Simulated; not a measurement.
# I6Cs2Te, PBE: a self-consistent calculation at fixed positions

Program: an electronic-structure code (development build), plane waves with its own PAW datasets. The cell is strained, with displaced atoms. It was generated, and needn't be a real material.

## Input

Lengths are in Å, energies in eV and positions fractional. Keys for the starting density, mixing and convergence are left out.

```yaml
crystal:
  lattice:
    - [-0.069765, 5.49645, 5.758577]
    - [5.970158, -0.252467, 5.941279]
    - [5.749394, 5.458388, -0.031703]
  atoms:
    - { symbol: I, position: [0.744728, 0.263716, 0.258184] }
    - { symbol: I, position: [0.260477, 0.746149, 0.247613] }
    - { symbol: I, position: [0.257714, 0.737547, 0.756951] }
    - { symbol: I, position: [0.761158, 0.266921, 0.7344] }
    - { symbol: I, position: [0.251416, 0.260253, 0.734175] }
    - { symbol: I, position: [0.750659, 0.767656, 0.241771] }
    - { symbol: Cs, position: [0.252735, 0.226696, 0.262165] }
    - { symbol: Cs, position: [0.746538, 0.753091, 0.739804] }
    - { symbol: Te, position: [0.999022, 0.993476, 0.022469] }
kpoints:
  mp_grid: { grid: [3, 3, 3], shift: [0.0, 0.5, 0.5] }
magnetization:
  spin_polarized: false
scf:
  occupations: { method: fermi_dirac }
  lower_state_search: "off"
hamiltonian:
  pseudopotentials: { kind: paw }
  xc: pbe
basis:
  ecutwfc: 420
```

## Result

- Free energy: -63405.8331 eV per cell, -7045.0926 eV per atom (its zero depends on the PAW datasets)
- Energy extrapolated to zero smearing: -63405.8321 eV per cell
- Valence electrons: 136
- k-points at the start of the run: 14
- Spin: not polarised

Electrons near each atom are the smooth valence density's integral over a sphere (radii in Å: I 1.40, Cs 1.40, Te 1.40). The spheres may overlap, only waves up to 11 Å⁻¹ are summed, and the values aren't ionic charges.

| Atom | Electrons |
|---|---|
| I 1 | 15.06 |
| I 2 | 15.12 |
| I 3 | 15.06 |
| I 4 | 15.09 |
| I 5 | 15.08 |
| I 6 | 15.11 |
| Cs 7 | 6.68 |
| Cs 8 | 6.68 |
| Te 9 | 13.89 |

Long-wave Fourier components of the smooth valence density, as the integral over the cell of the density times exp(-iG·r), in electrons:

| h k l | d, Å | Re | Im |
|---|---|---|---|
| 0 1 0 | 6.932 | 11.4 | 0.54 |
| 1 0 0 | 6.648 | 12.4 | 0.05 |
| 0 0 1 | 6.590 | 10.7 | -1.87 |
| 1 1 1 | 6.532 | 14.7 | -1.25 |
| 0 1 1 | 5.888 | 29.7 | -0.49 |
| 1 1 0 | 5.861 | 29.5 | -0.98 |
| 1 0 1 | 5.596 | 29.2 | -1.01 |
| 1 2 1 | 4.205 | -4.12 | 2.53 |
| 1 -1 0 | 4.161 | -4.21 | 1.82 |
| 0 1 -1 | 4.123 | -4.14 | 10.4 |
| 1 0 -1 | 4.104 | -4.53 | -0.27 |
| 2 1 1 | 3.976 | -4.29 | 1.54 |
| 1 1 2 | 3.959 | -4.68 | 1.79 |
| 0 2 1 | 3.620 | 13.4 | -1.08 |

This state isn't known to be the ground state.
